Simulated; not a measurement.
# S4AsCu3, r2SCAN: a self-consistent calculation at fixed positions

Program: an electronic-structure code (development build), plane waves with its own PAW datasets. The cell is a known structure type with other elements put in, at an estimated volume. It was generated, and needn't be a real material.

## Input

Lengths are in Å, energies in eV and positions fractional. Keys for the starting density, mixing and convergence are left out.

```yaml
crystal:
  lattice:
    - [0.0, 5.37589506, 0.0]
    - [5.37589506, 0.0, 0.0]
    - [2.68794803, 2.68794803, -5.36647194]
  atoms:
    - { symbol: S, position: [0.61685, 0.61685, 0.25784] }
    - { symbol: S, position: [0.38315, 0.87469, 0.74216] }
    - { symbol: S, position: [0.12531, 0.12531, 0.25784] }
    - { symbol: S, position: [0.87469, 0.38315, 0.74216] }
    - { symbol: As, position: [0.0, 0.0, 0.0] }
    - { symbol: Cu, position: [0.25, 0.75, 0.5] }
    - { symbol: Cu, position: [0.75, 0.25, 0.5] }
    - { symbol: Cu, position: [0.5, 0.5, 0.0] }
kpoints:
  mp_grid: { grid: [4, 4, 4], shift: [0.0, 0.0, 0.5] }
magnetization:
  spin_polarized: true
scf:
  occupations: { method: fermi_dirac, width: 0.0605 }
hamiltonian:
  pseudopotentials: { kind: paw }
  xc: r2scan
basis:
  ecutwfc: 500
```

## Result

- Free energy: -28383.6388 eV per cell, -3547.9548 eV per atom (its zero depends on the PAW datasets)
- Energy extrapolated to zero smearing: -28383.6252 eV per cell
- Valence electrons: 96
- k-points at the start of the run: 11
- Spin: collinear, with every site's spin moment under 0.01 μB

Electrons near each atom are the smooth valence density's integral over a sphere (radii in Å: S 1.32, As 1.40, Cu 1.40). The spheres may overlap, only waves up to 11 Å⁻¹ are summed, and the values aren't ionic charges.

| Atom | Electrons |
|---|---|
| S 1 | 5.39 |
| S 2 | 5.39 |
| S 3 | 5.39 |
| S 4 | 5.39 |
| As 5 | 14.02 |
| Cu 6 | 18.76 |
| Cu 7 | 18.76 |
| Cu 8 | 18.71 |

Long-wave Fourier components of the smooth valence density, as its integral over the cell times exp(-iG·r), in electrons:

| h k l | d, Å | Re | Im |
|---|---|---|---|
| 0 0 1 | 5.367 | -5.37 | 0.00 |
| 0 1 0 | 4.807 | -4.87 | 0.00 |
| 1 0 0 | 4.807 | -4.87 | 0.00 |
| 0 1 1 | 4.807 | -4.87 | 0.00 |
| 1 0 1 | 4.807 | -4.87 | 0.00 |
| 1 -1 0 | 3.801 | -4.74 | 0.00 |
| 1 1 1 | 3.801 | -4.74 | 0.00 |
| 1 1 0 | 3.102 | 54.4 | -11.0 |
| 1 1 2 | 3.102 | 54.4 | 11.0 |
| 1 -1 1 | 3.102 | 54.4 | -11.0 |
| 1 -1 -1 | 3.102 | 54.4 | 11.0 |
| 0 1 -1 | 2.978 | -4.56 | 0.00 |
| 1 0 -1 | 2.978 | -4.56 | 0.00 |
| 0 1 2 | 2.978 | -4.56 | 0.00 |

This state isn't known to be the ground state.
